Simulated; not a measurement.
# P2Tl2O8, a composed functional: a self-consistent calculation at fixed positions

Program: an electronic-structure code (development build), plane waves with its own PAW datasets. The cell is a known structure type with other elements put in, at an estimated volume, with no exact symmetry. It was generated, and needn't be a real material.

## Input

Lengths are in Å, energies in eV and positions fractional. Keys for the starting density, mixing and convergence are left out.

```yaml
crystal:
  lattice:
    - [2.57670287, 3.90896798, -0.01708663]
    - [2.68483337, -3.98179748, -0.01716647]
    - [0.04489469, -6.986e-05, -6.89420807]
  atoms:
    - { symbol: P, position: [0.355411, 0.626295, 0.747775] }
    - { symbol: P, position: [0.649883, 0.357543, 0.24001] }
    - { symbol: Tl, position: [0.023554, 0.002997, 0.994999] }
    - { symbol: Tl, position: [0.999091, 0.986948, 0.499587] }
    - { symbol: O, position: [0.703633, 0.768388, 0.733793] }
    - { symbol: O, position: [0.302775, 0.239623, 0.242371] }
    - { symbol: O, position: [0.764171, 0.704579, 0.26085] }
    - { symbol: O, position: [0.22469, 0.283807, 0.746391] }
    - { symbol: O, position: [0.244787, 0.765839, 0.931566] }
    - { symbol: O, position: [0.749775, 0.241698, 0.428695] }
    - { symbol: O, position: [0.758164, 0.237066, 0.064733] }
    - { symbol: O, position: [0.252083, 0.767919, 0.572414] }
kpoints:
  mp_grid: { grid: [4, 4, 3], shift: [0.0, 0.0, 0.5] }
magnetization:
  spin_polarized: false
scf:
  occupations: { method: fermi_dirac }
  lower_state_search: "off"
hamiltonian:
  pseudopotentials: { kind: paw }
  xc: { exchange: { pbe: 0.39, b88: 0.61 }, correlation: pbesol }
basis:
  ecutwfc: 420
```

## Result

- Free energy: -29044.5230 eV per cell, -2420.3769 eV per atom (its zero depends on the PAW datasets)
- Energy extrapolated to zero smearing: -29044.5230 eV per cell
- Valence electrons: 84
- k-points at the start of the run: 26
- Spin: not polarised

Electrons near each atom are the smooth valence density's integral over a sphere (radii in Å: P 1.39, Tl 1.40, O 0.95). The spheres may overlap, only waves up to 11 Å⁻¹ are summed, and the values aren't ionic charges.

| Atom | Electrons |
|---|---|
| P 1 | 9.61 |
| P 2 | 10.00 |
| Tl 3 | 11.75 |
| Tl 4 | 11.70 |
| O 5 | 5.99 |
| O 6 | 5.98 |
| O 7 | 5.92 |
| O 8 | 5.97 |
| O 9 | 5.96 |
| O 10 | 5.92 |
| O 11 | 5.97 |
| O 12 | 5.98 |

Long-wave Fourier components of the smooth valence density, as its integral over the cell times exp(-iG·r), in electrons:

| h k l | d, Å | Re | Im |
|---|---|---|---|
| 0 0 1 | 6.894 | -0.54 | 0.42 |
| 0 1 0 | 4.433 | 15.0 | 0.26 |
| 1 0 0 | 4.322 | 13.3 | -1.09 |
| 1 -1 0 | 3.944 | 14.5 | -1.92 |
| 0 1 1 | 3.747 | -11.9 | -1.07 |
| 0 1 -1 | 3.710 | 12.1 | -2.80 |
| 1 0 1 | 3.680 | 12.6 | -1.37 |
| 1 0 -1 | 3.644 | -11.9 | -2.69 |
| 0 0 2 | 3.447 | 4.85 | -0.68 |
| 1 -1 1 | 3.424 | -10.9 | -0.24 |
| 1 -1 -1 | 3.423 | 9.36 | -0.83 |
| 0 1 2 | 2.736 | 16.3 | 0.61 |
| 1 0 2 | 2.709 | 14.9 | 0.25 |
| 0 1 -2 | 2.707 | 16.1 | 0.28 |

This state isn't known to be the ground state.
